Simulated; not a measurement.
# Ga4Mn2Co2Sb2Yb2Pd2, PBE: a self-consistent calculation at fixed positions

Program: an electronic-structure code (development build), plane waves with its own PAW datasets. The cell is a stack of two films. It was generated, and needn't be a real material.

## Input

Lengths are in Å, energies in eV and positions fractional. Keys for the starting density, mixing and convergence are left out.

```yaml
crystal:
  lattice:
    - [4.436161, 0.014677, -0.041127]
    - [2.20537, -3.823393, -0.059594]
    - [-0.139677, 0.153061, 14.968341]
  atoms:
    - { symbol: Ga, position: [0.249934, 0.332274, 0.089266] }
    - { symbol: Ga, position: [0.481537, 0.66569, 0.288024] }
    - { symbol: Ga, position: [0.912565, 0.012104, 0.184562] }
    - { symbol: Ga, position: [0.195495, 0.294944, 0.383715] }
    - { symbol: Mn, position: [0.597542, 0.642619, 0.124447] }
    - { symbol: Mn, position: [0.814149, 0.007595, 0.341169] }
    - { symbol: Co, position: [0.898313, 0.970397, 0.026946] }
    - { symbol: Co, position: [0.19117, 0.309188, 0.230417] }
    - { symbol: Sb, position: [0.07824, 0.978731, 0.460657] }
    - { symbol: Sb, position: [0.307344, 0.281108, 0.725305] }
    - { symbol: Yb, position: [0.704228, 0.625406, 0.587918] }
    - { symbol: Yb, position: [0.030949, 0.949237, 0.863845] }
    - { symbol: Pd, position: [0.949217, 0.990711, 0.658086] }
    - { symbol: Pd, position: [0.362647, 0.313855, 0.944447] }
kpoints:
  mp_grid: { grid: [5, 5, 2], shift: [0.0, 0.0, 0.5] }
magnetization:
  spin_polarized: false
scf:
  occupations: { method: fermi_dirac }
  lower_state_search: "off"
hamiltonian:
  pseudopotentials: { kind: paw }
  xc: pbe
basis:
  ecutwfc: 420
```

## Result

- Free energy: -87682.8782 eV per cell, -6263.0627 eV per atom (its zero depends on the PAW datasets)
- Energy extrapolated to zero smearing: -87682.5091 eV per cell
- Valence electrons: 230
- k-points at the start of the run: 25
- Spin: not polarised

Electrons near each atom are the smooth valence density's integral over a sphere (radii in Å: Ga 1.40, Mn 1.40, Co 1.39, Sb 1.40, Yb 1.40, Pd 1.40). The spheres may overlap, only waves up to 11 Å⁻¹ are summed, and the values aren't ionic charges.

| Atom | Electrons |
|---|---|
| Ga 1 | 12.69 |
| Ga 2 | 12.21 |
| Ga 3 | 12.40 |
| Ga 4 | 12.75 |
| Mn 5 | 14.43 |
| Mn 6 | 15.17 |
| Co 7 | 16.66 |
| Co 8 | 17.00 |
| Sb 9 | 13.91 |
| Sb 10 | 13.21 |
| Yb 11 | 22.21 |
| Yb 12 | 22.14 |
| Pd 13 | 17.53 |
| Pd 14 | 17.47 |

Long-wave Fourier components of the smooth valence density, as its integral over the cell times exp(-iG·r), in electrons:

| h k l | d, Å | Re | Im |
|---|---|---|---|
| 0 0 1 | 14.964 | 10.4 | -19.9 |
| 0 0 2 | 7.482 | -6.59 | -12.8 |
| 0 0 3 | 4.988 | 17.6 | 15.6 |
| 1 0 0 | 3.850 | 36.1 | -9.42 |
| 0 1 0 | 3.830 | 31.6 | -14.3 |
| 1 1 0 | 3.827 | 14.6 | 15.3 |
| 0 0 4 | 3.741 | -28.6 | 3.35 |
| 1 0 -1 | 3.734 | 2.13 | -24.9 |
| 1 1 -1 | 3.731 | 13.2 | 19.8 |
| 0 1 -1 | 3.729 | 11.8 | -23.5 |
| 1 0 1 | 3.723 | -5.52 | -8.28 |
| 0 1 1 | 3.692 | -2.26 | -4.37 |
| 1 1 1 | 3.684 | -0.43 | 41.8 |
| 1 1 -2 | 3.444 | 25.8 | -13.1 |

This state isn't known to be the ground state.
